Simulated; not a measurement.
# Ru2YbGe2, PBEsol: a self-consistent calculation at fixed positions

Program: an electronic-structure code (development build), plane waves with its own PAW datasets. The cell is a known structure type with other elements put in, then strained and with its atoms displaced. It was generated, and needn't be a real material.

## Input

Lengths are in Å, energies in eV and positions fractional. Keys for the starting density, mixing and convergence are left out.

```yaml
crystal:
  lattice:
    - [-0.014091, 4.275759, 0.006047]
    - [4.281022, -0.014091, -0.000205]
    - [2.1337, 2.123912, -4.875598]
  atoms:
    - { symbol: Ru, position: [0.769719, 0.262444, 0.440008] }
    - { symbol: Ru, position: [0.305638, 0.778234, 0.540643] }
    - { symbol: Yb, position: [0.02195, 0.976983, 0.005053] }
    - { symbol: Ge, position: [0.331518, 0.295663, 0.224305] }
    - { symbol: Ge, position: [0.622352, 0.555128, 0.729078] }
kpoints:
  mp_grid: { grid: [5, 5, 4], shift: [0.0, 0.0, 0.0] }
magnetization:
  spin_polarized: false
scf:
  occupations: { method: fermi_dirac }
  lower_state_search: "off"
hamiltonian:
  pseudopotentials: { kind: paw }
  xc: pbesol
basis:
  ecutwfc: 420
```

## Result

- Free energy: -33815.9850 eV per cell, -6763.1970 eV per atom (its zero depends on the PAW datasets)
- Energy extrapolated to zero smearing: -33815.8946 eV per cell
- Valence electrons: 84
- k-points at the start of the run: 51
- Spin: not polarised

Electrons near each atom are the smooth valence density's integral over a sphere (radii in Å: Ru 1.40, Yb 1.40, Ge 1.40). The spheres may overlap, only waves up to 11 Å⁻¹ are summed, and the values aren't ionic charges.

| Atom | Electrons |
|---|---|
| Ru 1 | 15.39 |
| Ru 2 | 15.64 |
| Yb 3 | 22.08 |
| Ge 4 | 13.66 |
| Ge 5 | 13.84 |

Long-wave Fourier components of the smooth valence density, as its integral over the cell times exp(-iG·r), in electrons:

| h k l | d, Å | Re | Im |
|---|---|---|---|
| 0 0 1 | 4.878 | -4.27 | -2.12 |
| 0 1 1 | 3.920 | -3.13 | -6.72 |
| 1 0 0 | 3.920 | 2.71 | -3.93 |
| 0 1 0 | 3.920 | 6.21 | -4.27 |
| 1 0 1 | 3.912 | 11.3 | -9.99 |
| 1 -1 0 | 3.035 | 14.8 | -8.63 |
| 1 1 1 | 3.015 | 13.8 | 18.1 |
| 1 0 -1 | 2.592 | 25.5 | -0.57 |
| 0 1 2 | 2.590 | 33.8 | 9.19 |
| 0 1 -1 | 2.590 | 30.9 | 5.76 |
| 1 0 2 | 2.585 | 12.8 | 2.75 |
| 1 -1 -1 | 2.579 | 28.9 | -5.78 |
| 1 -1 1 | 2.575 | 31.3 | -5.73 |
| 1 1 0 | 2.567 | 27.6 | -7.42 |

This state isn't known to be the ground state.
